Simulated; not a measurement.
# K2Fe4Se8Ta2, a composed functional: a self-consistent calculation at fixed positions

Program: an electronic-structure code (development build), plane waves with its own PAW datasets. The cell is a slab in vacuum. It was generated, and needn't be a real material.

## Input

Lengths are in Å, energies in eV and positions fractional. Keys for the starting density, mixing and convergence are left out.

```yaml
crystal:
  lattice:
    - [12.803028, 0.0, 0.0]
    - [-0.000533, -7.737502, 0.0]
    - [0.0, 0.0, 20.92498034]
  atoms:
    - { symbol: K, position: [0.434408, 0.740501, 0.53637738] }
    - { symbol: K, position: [0.13379, 0.241636, 0.55226987] }
    - { symbol: Fe, position: [0.725972, 0.989737, 0.59119236] }
    - { symbol: Fe, position: [0.719225, 0.483138, 0.59378695] }
    - { symbol: Se, position: [0.183411, 0.754103, 0.58176013] }
    - { symbol: Se, position: [0.404993, 0.241871, 0.50154114] }
    - { symbol: Ta, position: [0.132434, 0.739548, 0.46553458] }
    - { symbol: Ta, position: [0.591327, 0.272446, 0.53036188] }
    - { symbol: Se, position: [0.656888, 0.987887, 0.48244297] }
    - { symbol: Se, position: [0.212623, 0.989798, 0.40621305] }
    - { symbol: Se, position: [0.646367, 0.504588, 0.47057413] }
    - { symbol: Se, position: [0.210143, 0.469439, 0.40860971] }
    - { symbol: Fe, position: [0.995465, 0.713445, 0.56069693] }
    - { symbol: Fe, position: [0.748598, 0.251267, 0.42865998] }
    - { symbol: Se, position: [0.943007, 0.791517, 0.43441972] }
    - { symbol: Se, position: [0.920919, 0.234604, 0.43284639] }
kpoints:
  mp_grid: { grid: [2, 3, 1], shift: [0.5, 0.0, 0.0] }
magnetization:
  spin_polarized: false
scf:
  occupations: { method: gaussian, width: 0.0244 }
  lower_state_search: "off"
hamiltonian:
  pseudopotentials: { kind: paw }
  xc:
    exchange: { pbe: { weight: 1.0, kappa: 0.681, mu: 0.2531 } }
    correlation: { pbe: { weight: 1.0, beta: 0.0847 } }
efield:
  axis: 3
  dipole_correction: true
basis:
  ecutwfc: 420
```

## Result

- Free energy: -84781.8458 eV per cell, -5298.8654 eV per atom (its zero depends on the PAW datasets)
- Energy extrapolated to zero smearing: -84781.8322 eV per cell
- Valence electrons: 236
- k-points at the start of the run: 3
- Spin: not polarised

Electrons near each atom are the smooth valence density's integral over a sphere (radii in Å: K 1.40, Fe 1.40, Se 1.40, Ta 1.40). The spheres may overlap, only waves up to 11 Å⁻¹ are summed, and the values aren't ionic charges.

| Atom | Electrons |
|---|---|
| K 1 | 7.78 |
| K 2 | 7.78 |
| Fe 3 | 15.01 |
| Fe 4 | 15.01 |
| Se 5 | 15.04 |
| Se 6 | 14.94 |
| Ta 7 | 11.07 |
| Ta 8 | 11.23 |
| Se 9 | 14.98 |
| Se 10 | 14.85 |
| Se 11 | 15.14 |
| Se 12 | 14.80 |
| Fe 13 | 15.14 |
| Fe 14 | 15.43 |
| Se 15 | 14.80 |
| Se 16 | 14.82 |

Long-wave Fourier components of the smooth valence density, as its integral over the cell times exp(-iG·r), in electrons:

| h k l | d, Å | Re | Im |
|---|---|---|---|
| 0 0 1 | 20.925 | -214 | -6.25 |
| 1 0 0 | 12.803 | 17.2 | 19.4 |
| 1 0 1 | 10.921 | -23.8 | -29.5 |
| 1 0 -1 | 10.921 | -1.15 | -8.07 |
| 0 0 2 | 10.463 | 155 | 11.6 |
| 1 0 2 | 8.101 | 15.4 | 34.8 |
| 1 0 -2 | 8.101 | -15.6 | -1.32 |
| 0 1 0 | 7.737 | 0.76 | -1.76 |
| 0 1 1 | 7.257 | -15.2 | 0.00 |
| 0 1 -1 | 7.257 | 13.8 | 5.27 |
| 0 0 3 | 6.975 | -79.1 | -15.4 |
| 1 -1 0 | 6.622 | -26.8 | -35.5 |
| 1 1 0 | 6.622 | 34.2 | 37.4 |
| 2 0 0 | 6.402 | -40.7 | -48.5 |

This state isn't known to be the ground state.
